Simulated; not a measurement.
# Gd2Si2Ir4, r2SCAN +U: a self-consistent calculation at fixed positions

Program: an electronic-structure code (development build), plane waves with its own PAW datasets. The cell is a known structure type with other elements put in, at an estimated volume. It was generated, and needn't be a real material.

## Input

Lengths are in Å, energies in eV and positions fractional. Keys for the starting density, mixing and convergence are left out.

```yaml
crystal:
  lattice:
    - [2.08571244, 3.61255691, 0.0]
    - [-2.08571244, 3.61255691, 0.0]
    - [0.0, 0.0, 10.30030784]
  atoms:
    - { symbol: Gd, position: [0.3333, 0.3334, 0.25] }
    - { symbol: Gd, position: [0.6666, 0.6667, 0.75] }
    - { symbol: Si, position: [0.0, 0.0, 0.0] }
    - { symbol: Si, position: [0.0, 0.0, 0.5] }
    - { symbol: Ir, position: [0.3333, 0.3334, 0.96051] }
    - { symbol: Ir, position: [0.6666, 0.6667, 0.46051] }
    - { symbol: Ir, position: [0.3333, 0.3334, 0.53949] }
    - { symbol: Ir, position: [0.6667, 0.6667, 0.03949] }
kpoints:
  mp_grid: { grid: [5, 5, 2], shift: [0.0, 0.0, 0.0] }
magnetization:
  spin_polarized: true
scf:
  occupations: { method: fermi_dirac }
hamiltonian:
  pseudopotentials: { kind: paw }
  xc: r2scan
  hubbard: { projectors: atomic, sites: [{ species: Gd, l: f, u_eff: 3.43 }] }
basis:
  ecutwfc: 500
```

## Result

- Free energy: -67769.9671 eV per cell, -8471.2459 eV per atom (its zero depends on the PAW datasets)
- Energy extrapolated to zero smearing: -67769.8712 eV per cell
- Valence electrons: 112
- k-points at the start of the run: 26
- Spin: collinear
- Total spin moment of the cell: about 14.5 μB

Electrons near each atom are the smooth valence density's integral over a sphere (radii in Å: Gd 1.40, Si 1.40, Ir 1.40). The spheres may overlap, only waves up to 11 Å⁻¹ are summed, and the values aren't ionic charges. The spin moments are the program's own, from other spheres that don't overlap.

| Atom | Electrons | Spin moment, μB |
|---|---|---|
| Gd 1 | 15.58 | 7.13 |
| Gd 2 | 15.58 | 7.13 |
| Si 3 | 4.04 | -0.01 |
| Si 4 | 4.04 | -0.01 |
| Ir 5 | 16.44 | -0.08 |
| Ir 6 | 16.44 | -0.08 |
| Ir 7 | 16.44 | -0.08 |
| Ir 8 | 16.44 | -0.08 |

Long-wave Fourier components of the smooth valence density, as its integral over the cell times exp(-iG·r), in electrons:

| h k l | d, Å | Re | Im |
|---|---|---|---|
| 0 0 2 | 5.150 | 25.9 | 0.00 |
| 0 1 0 | 3.613 | -32.2 | 0.01 |
| 1 0 0 | 3.613 | -32.2 | -0.01 |
| 1 1 0 | 3.613 | -32.1 | 0.00 |
| 0 1 1 | 3.409 | -10.2 | 0.00 |
| 0 1 -1 | 3.409 | 10.2 | 0.00 |
| 1 0 1 | 3.409 | -10.2 | 0.00 |
| 1 0 -1 | 3.409 | 10.2 | 0.01 |
| 1 1 1 | 3.409 | 10.2 | 0.01 |
| 1 1 -1 | 3.409 | -10.2 | 0.00 |
| 0 1 2 | 2.958 | -4.99 | 0.00 |
| 0 1 -2 | 2.958 | -4.99 | 0.00 |
| 1 0 2 | 2.958 | -4.98 | 0.00 |
| 1 0 -2 | 2.958 | -4.98 | 0.00 |

This state isn't known to be the ground state.
